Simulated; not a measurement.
# Au2Sr2Bi2, r2SCAN: a self-consistent calculation at fixed positions

Program: an electronic-structure code (development build), plane waves with its own PAW datasets. The cell is a known structure type with other elements put in, then strained and with its atoms displaced. It was generated, and needn't be a real material.

## Input

Lengths are in Å, energies in eV and positions fractional. Keys for the starting density, mixing and convergence are left out.

```yaml
crystal:
  lattice:
    - [2.368327, 4.096063, -0.010675]
    - [-2.364344, 4.093763, -0.013342]
    - [0.004964, -0.02581, 8.796381]
  atoms:
    - { symbol: Au, position: [0.018182, 0.988614, 0.008353] }
    - { symbol: Au, position: [0.000401, 0.970681, 0.482405] }
    - { symbol: Sr, position: [0.346259, 0.325408, 0.244735] }
    - { symbol: Sr, position: [0.641741, 0.680434, 0.746739] }
    - { symbol: Bi, position: [0.352838, 0.325977, 0.76337] }
    - { symbol: Bi, position: [0.66656, 0.643653, 0.239103] }
kpoints:
  mp_grid: { grid: [5, 5, 2], shift: [0.5, 0.5, 0.5] }
magnetization:
  spin_polarized: false
scf:
  occupations: { method: fermi_dirac }
  lower_state_search: "off"
hamiltonian:
  pseudopotentials: { kind: paw }
  xc: r2scan
basis:
  ecutwfc: 500
```

## Result

- Free energy: -58256.7084 eV per cell, -9709.4514 eV per atom (its zero depends on the PAW datasets)
- Energy extrapolated to zero smearing: -58256.6731 eV per cell
- Valence electrons: 88
- k-points at the start of the run: 25
- Spin: not polarised

Electrons near each atom are the smooth valence density's integral over a sphere (radii in Å: Au 1.40, Sr 1.40, Bi 1.40). The spheres may overlap, only waves up to 11 Å⁻¹ are summed, and the values aren't ionic charges.

| Atom | Electrons |
|---|---|
| Au 1 | 17.70 |
| Au 2 | 17.71 |
| Sr 3 | 8.34 |
| Sr 4 | 8.33 |
| Bi 5 | 13.10 |
| Bi 6 | 13.09 |

Long-wave Fourier components of the smooth valence density, as the integral over the cell of the density times exp(-iG·r), in electrons:

| h k l | d, Å | Re | Im |
|---|---|---|---|
| 0 0 1 | 8.796 | 2.30 | -2.92 |
| 0 0 2 | 4.398 | -5.16 | 1.35 |
| 1 0 0 | 4.099 | 10.2 | -1.32 |
| 0 1 0 | 4.096 | 12.2 | 2.73 |
| 1 1 0 | 4.095 | 15.0 | 1.64 |
| 1 1 -1 | 3.721 | 6.83 | -0.06 |
| 0 1 -1 | 3.719 | -6.76 | -1.54 |
| 1 0 -1 | 3.719 | -7.70 | 1.71 |
| 1 0 1 | 3.713 | 5.91 | -5.43 |
| 0 1 1 | 3.708 | 5.61 | -2.47 |
| 1 1 1 | 3.704 | -7.54 | -5.31 |
| 1 1 -2 | 3.006 | 36.1 | 0.53 |
| 0 1 -2 | 3.003 | 33.9 | 2.07 |
| 1 0 -2 | 3.002 | 35.5 | -3.11 |

This state isn't known to be the ground state.
